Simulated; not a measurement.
# V2O2I2, PBE: a self-consistent calculation at fixed positions

Program: an electronic-structure code (development build), plane waves with its own PAW datasets. The cell is a known structure type with other elements put in, then strained and with its atoms displaced. It was generated, and needn't be a real material.

## Input

Lengths are in Å, energies in eV and positions fractional. Keys for the starting density, mixing and convergence are left out.

```yaml
crystal:
  lattice:
    - [4.063691, 0.044278, 0.069082]
    - [0.039645, 3.609577, 0.093111]
    - [0.154177, 0.23209, 9.052988]
  atoms:
    - { symbol: V, position: [0.24369, 0.242431, 0.104931] }
    - { symbol: V, position: [0.749542, 0.77032, 0.892234] }
    - { symbol: O, position: [0.252511, 0.742512, 0.963074] }
    - { symbol: O, position: [0.757138, 0.263548, 0.031926] }
    - { symbol: I, position: [0.252671, 0.744312, 0.330968] }
    - { symbol: I, position: [0.74462, 0.248419, 0.674609] }
kpoints:
  mp_grid: { grid: [5, 5, 2], shift: [0.0, 0.0, 0.0] }
magnetization:
  spin_polarized: false
scf:
  occupations: { method: fermi_dirac, width: 0.0108 }
  lower_state_search: "off"
hamiltonian:
  pseudopotentials: { kind: paw }
  xc: pbe
basis:
  ecutwfc: 420
```

## Result

- Free energy: -21986.5065 eV per cell, -3664.4178 eV per atom (its zero depends on the PAW datasets)
- Energy extrapolated to zero smearing: -21986.5037 eV per cell
- Valence electrons: 72
- k-points at the start of the run: 26
- Spin: not polarised

Electrons near each atom are the smooth valence density's integral over a sphere (radii in Å: V 1.40, O 0.95, I 1.40). The spheres may overlap, only waves up to 11 Å⁻¹ are summed, and the values aren't ionic charges.

| Atom | Electrons |
|---|---|
| V 1 | 11.98 |
| V 2 | 12.06 |
| O 3 | 5.60 |
| O 4 | 5.60 |
| I 5 | 15.13 |
| I 6 | 15.15 |

Long-wave Fourier components of the smooth valence density, as its integral over the cell times exp(-iG·r), in electrons:

| h k l | d, Å | Re | Im |
|---|---|---|---|
| 0 0 1 | 9.040 | 15.5 | 0.61 |
| 0 0 2 | 4.520 | -0.38 | 0.93 |
| 1 0 0 | 4.061 | -0.13 | 0.01 |
| 1 0 1 | 3.751 | -29.9 | -0.20 |
| 1 0 -1 | 3.659 | 30.8 | 0.79 |
| 0 1 0 | 3.605 | 0.69 | -0.05 |
| 0 1 1 | 3.409 | 7.37 | 0.43 |
| 0 1 -1 | 3.292 | -5.66 | -1.42 |
| 1 0 2 | 3.072 | 5.05 | -1.11 |
| 0 0 3 | 3.013 | 20.3 | -0.92 |
| 1 0 -2 | 2.972 | -3.86 | -0.43 |
| 0 1 2 | 2.891 | -35.5 | 0.48 |
| 0 1 -2 | 2.751 | 33.9 | -0.15 |
| 1 1 0 | 2.724 | 11.5 | 0.46 |

This state isn't known to be the ground state.
